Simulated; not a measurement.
# TaF3, r2SCAN: a self-consistent calculation at fixed positions

Program: an electronic-structure code (development build), plane waves with its own PAW datasets. The cell is a known structure type with other elements put in, then strained and with its atoms displaced. It was generated, and needn't be a real material.

## Input

Lengths are in Å, energies in eV and positions fractional. Keys for the starting density, mixing and convergence are left out.

```yaml
crystal:
  lattice:
    - [3.880192, -0.01221, 0.000385]
    - [-0.01221, 3.859172, -0.008197]
    - [0.000385, -0.008197, 3.885209]
  atoms:
    - { symbol: Ta, position: [0.991121, 0.995387, 0.033361] }
    - { symbol: F, position: [0.539165, 0.974699, 0.034893] }
    - { symbol: F, position: [0.006007, 0.505175, 0.914845] }
    - { symbol: F, position: [0.013676, 0.960382, 0.528886] }
kpoints:
  mp_grid: { grid: [5, 5, 5], shift: [0.5, 0.0, 0.0] }
magnetization:
  spin_polarized: false
scf:
  occupations: { method: fermi_dirac, width: 0.0443 }
  lower_state_search: "off"
hamiltonian:
  pseudopotentials: { kind: paw }
  xc: r2scan
basis:
  ecutwfc: 500
```

## Result

- Free energy: -12373.5574 eV per cell, -3093.3893 eV per atom (its zero depends on the PAW datasets)
- Energy extrapolated to zero smearing: -12373.5451 eV per cell
- Valence electrons: 34
- k-points at the start of the run: 63
- Spin: not polarised

Electrons near each atom are the smooth valence density's integral over a sphere (radii in Å: Ta 1.40, F 0.96). The spheres may overlap, only waves up to 11 Å⁻¹ are summed, and the values aren't ionic charges.

| Atom | Electrons |
|---|---|
| Ta 1 | 12.39 |
| F 2 | 6.93 |
| F 3 | 6.85 |
| F 4 | 6.88 |

Long-wave Fourier components of the smooth valence density, as its integral over the cell times exp(-iG·r), in electrons:

| h k l | d, Å | Re | Im |
|---|---|---|---|
| 0 0 1 | 3.885 | 13.3 | 1.13 |
| 1 0 0 | 3.880 | 14.6 | 1.16 |
| 0 1 0 | 3.859 | 14.0 | 2.87 |
| 1 0 1 | 2.746 | 0.75 | 5.29 |
| 1 0 -1 | 2.745 | -0.22 | -1.59 |
| 1 -1 0 | 2.745 | 0.90 | 0.55 |
| 0 1 -1 | 2.744 | 1.51 | 3.97 |
| 0 1 1 | 2.732 | 1.26 | -4.23 |
| 1 1 0 | 2.728 | 0.66 | 2.17 |
| 1 -1 1 | 2.245 | -7.01 | 1.76 |
| 1 -1 -1 | 2.239 | -8.33 | 4.87 |
| 1 1 -1 | 2.235 | -8.05 | 1.76 |
| 1 1 1 | 2.229 | -8.32 | -1.08 |
| 0 0 2 | 1.943 | 12.1 | -0.99 |

This state isn't known to be the ground state.
